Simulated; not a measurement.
# Cl, r2SCAN: a self-consistent calculation at fixed positions

Program: an electronic-structure code (development build), plane waves with its own PAW datasets. The system is an isolated atom, molecule or cluster in a periodic box.

## Input

Lengths are in Å, energies in eV and positions fractional. Keys for the starting density, mixing and convergence are left out.

```yaml
crystal:
  lattice:
    - [7.965146, 0.0, 0.0]
    - [0.0, 8.071714, 0.0]
    - [0.0, 0.0, 7.807278]
  atoms:
    - { symbol: Cl, position: [0.5, 0.5, 0.5], spin: 1.0 }
kpoints:
  mp_grid: { grid: [1, 1, 1], shift: [0.0, 0.0, 0.0] }
magnetization:
  spin_polarized: true
scf:
  occupations: { method: gaussian, width: 0.012 }
hamiltonian:
  pseudopotentials: { kind: paw }
  xc: r2scan
basis:
  ecutwfc: 500
```

## Result

- Free energy: -1082.2186 eV per cell, -1082.2186 eV per atom (its zero depends on the PAW datasets)
- Energy extrapolated to zero smearing: -1082.2186 eV per cell
- Valence electrons: 7
- k-points at the start of the run: 1 (the crystal's symmetry wasn't imposed)
- Spin: collinear
- Total spin moment of the cell: about 1.0 μB

Electrons near each atom are the smooth valence density's integral over a sphere (radii in Å: Cl 1.28). The spheres may overlap, only waves up to 11 Å⁻¹ are summed, and the values aren't ionic charges. The spin moments are the program's own, from other spheres that don't overlap.

| Atom | Electrons | Spin moment, μB |
|---|---|---|
| Cl 1 | 5.83 | 1.00 |

Long-wave Fourier components of the smooth valence density, as its integral over the cell times exp(-iG·r), in electrons:

| h k l | d, Å | Re | Im |
|---|---|---|---|
| 0 1 0 | 8.072 | -6.30 | 0.00 |
| 1 0 0 | 7.965 | -6.30 | 0.00 |
| 0 0 1 | 7.807 | -6.27 | 0.00 |
| 1 1 0 | 5.670 | 5.61 | 0.00 |
| 1 -1 0 | 5.670 | 5.74 | 0.00 |
| 0 1 1 | 5.612 | 5.59 | 0.00 |
| 0 1 -1 | 5.612 | 5.72 | 0.00 |
| 1 0 1 | 5.576 | 5.75 | 0.00 |
| 1 0 -1 | 5.576 | 5.57 | 0.00 |
| 1 1 1 | 4.588 | -5.07 | 0.00 |
| 1 1 -1 | 4.588 | -5.03 | 0.00 |
| 1 -1 1 | 4.588 | -5.30 | 0.00 |
| 1 -1 -1 | 4.588 | -5.02 | 0.00 |
| 0 2 0 | 4.036 | 4.63 | 0.00 |

This state isn't known to be the ground state.
